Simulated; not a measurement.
# S8P8, r2SCAN: a self-consistent calculation at fixed positions

Program: an electronic-structure code (development build), plane waves with its own PAW datasets. The cell is disordered. It was generated, and needn't be a real material.

## Input

Lengths are in Å, energies in eV and positions fractional. Keys for the starting density, mixing and convergence are left out.

```yaml
crystal:
  lattice:
    - [6.799576, -1.572966, 1.004058]
    - [0.002207, 8.664409, 1.562195]
    - [-0.899213, 1.145924, 6.928368]
  atoms:
    - { symbol: S, position: [0.306802, 0.315742, 0.106121] }
    - { symbol: S, position: [0.141653, 0.845477, 0.524292] }
    - { symbol: P, position: [0.434112, 0.749548, 0.324234] }
    - { symbol: P, position: [0.272148, 0.394163, 0.477397] }
    - { symbol: P, position: [0.833874, 0.026546, 0.47417] }
    - { symbol: P, position: [0.854807, 0.414942, 0.473854] }
    - { symbol: S, position: [0.382165, 0.888558, 0.886054] }
    - { symbol: S, position: [0.730516, 0.659649, 0.623993] }
    - { symbol: S, position: [0.127524, 0.124429, 0.853296] }
    - { symbol: S, position: [0.748505, 0.98967, 0.0618] }
    - { symbol: S, position: [0.105448, 0.505353, 0.776337] }
    - { symbol: S, position: [0.027742, 0.65382, 0.082287] }
    - { symbol: P, position: [0.463818, 0.125295, 0.474548] }
    - { symbol: P, position: [0.819742, 0.317486, 0.110845] }
    - { symbol: P, position: [0.547964, 0.268347, 0.800581] }
    - { symbol: P, position: [0.603736, 0.621285, 0.038457] }
kpoints:
  mp_grid: { grid: [3, 3, 3], shift: [0.0, 0.0, 0.0] }
magnetization:
  spin_polarized: false
scf:
  occupations: { method: fermi_dirac, width: 0.0476 }
  lower_state_search: "off"
hamiltonian:
  pseudopotentials: { kind: paw }
  xc: r2scan
basis:
  ecutwfc: 500
```

## Result

- Free energy: -13296.9275 eV per cell, -831.0580 eV per atom (its zero depends on the PAW datasets)
- Energy extrapolated to zero smearing: -13296.8828 eV per cell
- Valence electrons: 88
- k-points at the start of the run: 14
- Spin: not polarised

Electrons near each atom are the smooth valence density's integral over a sphere (radii in Å: S 1.32, P 1.39). The spheres may overlap, only waves up to 11 Å⁻¹ are summed, and the values aren't ionic charges.

| Atom | Electrons |
|---|---|
| S 1 | 4.86 |
| S 2 | 4.84 |
| P 3 | 3.70 |
| P 4 | 3.76 |
| P 5 | 3.68 |
| P 6 | 3.74 |
| S 7 | 4.83 |
| S 8 | 4.85 |
| S 9 | 4.83 |
| S 10 | 4.83 |
| S 11 | 4.83 |
| S 12 | 4.84 |
| P 13 | 3.77 |
| P 14 | 3.74 |
| P 15 | 3.73 |
| P 16 | 3.67 |

Long-wave Fourier components of the smooth valence density, as its integral over the cell times exp(-iG·r), in electrons:

| h k l | d, Å | Re | Im |
|---|---|---|---|
| 0 1 0 | 8.136 | -2.31 | -0.80 |
| 1 0 0 | 6.909 | 0.67 | -2.33 |
| 0 0 1 | 6.668 | 2.83 | 3.34 |
| 0 1 1 | 6.296 | 0.22 | -0.93 |
| 1 -1 0 | 5.875 | -2.77 | -0.80 |
| 1 -1 -1 | 4.925 | -5.37 | 3.27 |
| 1 0 1 | 4.920 | 2.93 | 1.46 |
| 1 1 0 | 4.815 | -5.58 | 1.14 |
| 1 0 -1 | 4.684 | -4.56 | -2.32 |
| 0 1 -1 | 4.473 | -0.34 | -2.37 |
| 1 1 1 | 4.422 | 1.05 | -3.39 |
| 0 2 1 | 4.146 | 1.72 | 0.69 |
| 0 2 0 | 4.068 | -1.21 | 0.84 |
| 1 -1 1 | 4.025 | 5.01 | 3.85 |

This state isn't known to be the ground state.
